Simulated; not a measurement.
# Ba2Mg2F8, r2SCAN: a self-consistent calculation at fixed positions

Program: an electronic-structure code (development build), plane waves with its own PAW datasets. The cell is strained, with displaced atoms. It was generated, and needn't be a real material.

## Input

Lengths are in Å, energies in eV and positions fractional. Keys for the starting density, mixing and convergence are left out.

```yaml
crystal:
  lattice:
    - [4.227813, -0.011487, -0.082127]
    - [2.134104, -7.218033, 0.141878]
    - [0.115811, 0.146718, -5.721807]
  atoms:
    - { symbol: Ba, position: [0.854962, 0.299332, 0.464332] }
    - { symbol: Ba, position: [0.151416, 0.701381, 0.965366] }
    - { symbol: Mg, position: [0.41117, 0.171227, 0.998569] }
    - { symbol: Mg, position: [0.582586, 0.82839, 0.500904] }
    - { symbol: F, position: [0.303504, 0.390981, 0.200734] }
    - { symbol: F, position: [0.694037, 0.608862, 0.695534] }
    - { symbol: F, position: [0.33546, 0.334595, 0.738169] }
    - { symbol: F, position: [0.670054, 0.673357, 0.238869] }
    - { symbol: F, position: [0.473072, 0.054808, 0.309373] }
    - { symbol: F, position: [0.527632, 0.952715, 0.812335] }
    - { symbol: F, position: [0.921165, 0.16089, 0.007715] }
    - { symbol: F, position: [0.075568, 0.841076, 0.502272] }
kpoints:
  mp_grid: { grid: [5, 3, 3], shift: [0.5, 0.5, 0.0] }
magnetization:
  spin_polarized: false
scf:
  occupations: { method: fermi_dirac }
  lower_state_search: "off"
hamiltonian:
  pseudopotentials: { kind: paw }
  xc: r2scan
basis:
  ecutwfc: 500
```

## Result

- Free energy: -22284.5413 eV per cell, -1857.0451 eV per atom (its zero depends on the PAW datasets)
- Energy extrapolated to zero smearing: -22284.5413 eV per cell
- Valence electrons: 96
- k-points at the start of the run: 23
- Spin: not polarised

Electrons near each atom are the smooth valence density's integral over a sphere (radii in Å: Ba 1.40, Mg 1.40, F 0.96). The spheres may overlap, only waves up to 11 Å⁻¹ are summed, and the values aren't ionic charges.

| Atom | Electrons |
|---|---|
| Ba 1 | 7.35 |
| Ba 2 | 7.33 |
| Mg 3 | 10.06 |
| Mg 4 | 10.01 |
| F 5 | 6.78 |
| F 6 | 6.78 |
| F 7 | 6.77 |
| F 8 | 6.80 |
| F 9 | 6.78 |
| F 10 | 6.81 |
| F 11 | 6.75 |
| F 12 | 6.75 |

Long-wave Fourier components of the smooth valence density, as its integral over the cell times exp(-iG·r), in electrons:

| h k l | d, Å | Re | Im |
|---|---|---|---|
| 0 1 0 | 7.205 | 6.84 | -0.20 |
| 0 0 1 | 5.713 | -0.13 | -0.29 |
| 0 1 -1 | 4.592 | 3.36 | -14.3 |
| 0 1 1 | 4.369 | -2.64 | -14.9 |
| 1 1 0 | 4.062 | -19.6 | 0.19 |
| 1 0 0 | 4.047 | -18.9 | -0.18 |
| 0 2 0 | 3.603 | -15.3 | -0.05 |
| 1 0 1 | 3.387 | -0.53 | -11.3 |
| 1 1 1 | 3.349 | 0.32 | 10.8 |
| 1 1 -1 | 3.274 | -0.56 | 9.94 |
| 1 0 -1 | 3.223 | 0.54 | -9.74 |
| 1 2 0 | 3.184 | 4.98 | 0.00 |
| 1 -1 0 | 3.162 | 5.63 | 0.10 |
| 0 2 -1 | 3.120 | 4.79 | -21.8 |

This state isn't known to be the ground state.
